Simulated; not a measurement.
# I4Os, a composed functional: a self-consistent calculation at fixed positions

Program: an electronic-structure code (development build), plane waves with its own PAW datasets. The cell is a known structure type with other elements put in, then strained and with its atoms displaced. It was generated, and needn't be a real material.

## Input

Lengths are in Å, energies in eV and positions fractional. Keys for the starting density, mixing and convergence are left out.

```yaml
crystal:
  lattice:
    - [4.544227, 4.775165, 0.234387]
    - [4.625563, -4.852624, -0.065221]
    - [-0.075953, -0.128105, -4.219685]
  atoms:
    - { symbol: I, position: [0.185077, 0.8249, 0.44476] }
    - { symbol: I, position: [0.778596, 0.187163, 0.542085] }
    - { symbol: Os, position: [0.982472, 0.96154, 0.053166] }
    - { symbol: I, position: [0.279627, 0.294162, 0.983616] }
    - { symbol: I, position: [0.669946, 0.706805, 0.981248] }
kpoints:
  mp_grid: { grid: [3, 3, 4], shift: [0.0, 0.5, 0.0] }
magnetization:
  spin_polarized: false
scf:
  occupations: { method: fermi_dirac }
  lower_state_search: "off"
hamiltonian:
  pseudopotentials: { kind: paw }
  xc: { exchange: { pbe: 0.49, rpbe: 0.51 }, correlation: pbe }
basis:
  ecutwfc: 420
```

## Result

- Free energy: -41459.0594 eV per cell, -8291.8119 eV per atom (its zero depends on the PAW datasets)
- Energy extrapolated to zero smearing: -41458.9577 eV per cell
- Valence electrons: 84
- k-points at the start of the run: 19
- Spin: not polarised

Electrons near each atom are the smooth valence density's integral over a sphere (radii in Å: I 1.40, Os 1.40). The spheres may overlap, only waves up to 11 Å⁻¹ are summed, and the values aren't ionic charges.

| Atom | Electrons |
|---|---|
| I 1 | 15.27 |
| I 2 | 15.00 |
| Os 3 | 14.81 |
| I 4 | 15.01 |
| I 5 | 15.07 |

Long-wave Fourier components of the smooth valence density, as its integral over the cell times exp(-iG·r), in electrons:

| h k l | d, Å | Re | Im |
|---|---|---|---|
| 0 1 0 | 6.695 | 18.1 | 2.79 |
| 1 0 0 | 6.572 | 12.5 | 0.96 |
| 1 -1 0 | 4.806 | 19.2 | -0.34 |
| 1 1 0 | 4.582 | 16.0 | 2.92 |
| 0 0 1 | 4.212 | 12.2 | -2.09 |
| 1 0 -1 | 3.663 | 2.24 | 4.17 |
| 0 1 1 | 3.591 | 1.23 | -1.61 |
| 0 1 -1 | 3.540 | -12.6 | 7.69 |
| 1 0 1 | 3.440 | -9.95 | -6.38 |
| 0 2 0 | 3.348 | -24.2 | 5.91 |
| 2 0 0 | 3.286 | -23.8 | -7.20 |
| 1 -1 -1 | 3.269 | 50.6 | 5.20 |
| 1 1 -1 | 3.160 | -28.9 | 4.66 |
| 1 -1 1 | 3.075 | 38.3 | 3.20 |

This state isn't known to be the ground state.
